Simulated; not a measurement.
# Th2Se6Mn2, r2SCAN with spin-orbit coupling: a self-consistent calculation at fixed positions

Program: an electronic-structure code (development build), plane waves with its own PAW datasets. The cell matches entry 1532577 of the Crystallography Open Database, at 0.996 times its volume per atom.

## Input

Lengths are in Å, energies in eV and positions fractional. Keys for the starting density, mixing and convergence are left out.

```yaml
crystal:
  lattice:
    - [4.024429, 0.0, 0.0]
    - [2.012215, -6.388023, 0.0]
    - [0.0, 0.0, -9.27454]
  atoms:
    - { symbol: Th, position: [0.74907, 0.50186, 0.75] }
    - { symbol: Th, position: [0.25093, 0.49814, 0.25] }
    - { symbol: Se, position: [0.08274, 0.83452, 0.75] }
    - { symbol: Se, position: [0.91726, 0.16548, 0.25] }
    - { symbol: Mn, position: [0.0, 0.0, 0.0] }
    - { symbol: Mn, position: [0.0, 0.0, 0.5] }
    - { symbol: Se, position: [0.35502, 0.28996, 0.94136] }
    - { symbol: Se, position: [0.64498, 0.71004, 0.44136] }
    - { symbol: Se, position: [0.64498, 0.71004, 0.05864] }
    - { symbol: Se, position: [0.35502, 0.28996, 0.55864] }
kpoints:
  mp_grid: { grid: [5, 3, 2], shift: [0.5, 0.0, 0.5] }
magnetization:
  noncollinear: true
  spin_orbit: true
scf:
  occupations: { method: gaussian, width: 0.0154 }
hamiltonian:
  pseudopotentials: { kind: paw_fr }
  xc: r2scan
basis:
  ecutwfc: 500
```

## Result

- Free energy: -67090.9414 eV per cell, -6709.0941 eV per atom (its zero depends on the PAW datasets)
- Energy extrapolated to zero smearing: -67090.9414 eV per cell
- Valence electrons: 150
- k-points at the start of the run: 8
- Spin: spinor wavefunctions, with every site's spin moment under 0.01 μB

Electrons near each atom are the smooth valence density's integral over a sphere (radii in Å: Th 1.40, Se 1.40, Mn 1.40). The spheres may overlap, only waves up to 11 Å⁻¹ are summed, and the values aren't ionic charges.

| Atom | Electrons |
|---|---|
| Th 1 | 8.43 |
| Th 2 | 8.43 |
| Se 3 | 15.18 |
| Se 4 | 15.18 |
| Mn 5 | 14.06 |
| Mn 6 | 14.06 |
| Se 7 | 15.12 |
| Se 8 | 15.12 |
| Se 9 | 15.12 |
| Se 10 | 15.12 |

Long-wave Fourier components of the smooth valence density, as its integral over the cell times exp(-iG·r), in electrons:

| h k l | d, Å | Re | Im |
|---|---|---|---|
| 0 1 0 | 6.388 | 9.68 | 0.00 |
| 0 1 1 | 5.261 | -4.80 | 0.00 |
| 0 1 -1 | 5.261 | 4.80 | 0.00 |
| 0 0 2 | 4.637 | 24.0 | 0.00 |
| 1 0 0 | 3.838 | 14.4 | 0.00 |
| 1 1 0 | 3.838 | 14.4 | 0.00 |
| 0 1 2 | 3.753 | 12.5 | 0.00 |
| 0 1 -2 | 3.753 | 12.5 | 0.00 |
| 1 1 1 | 3.547 | -15.7 | 0.00 |
| 1 1 -1 | 3.547 | 15.7 | 0.00 |
| 1 0 1 | 3.547 | 15.7 | 0.00 |
| 1 0 -1 | 3.547 | -15.7 | 0.00 |
| 0 2 0 | 3.194 | -20.8 | 0.00 |
| 0 2 1 | 3.020 | -26.5 | 0.00 |

A later search on this cell and these settings reached a state 650 meV per atom lower, so the state above isn't the ground state.
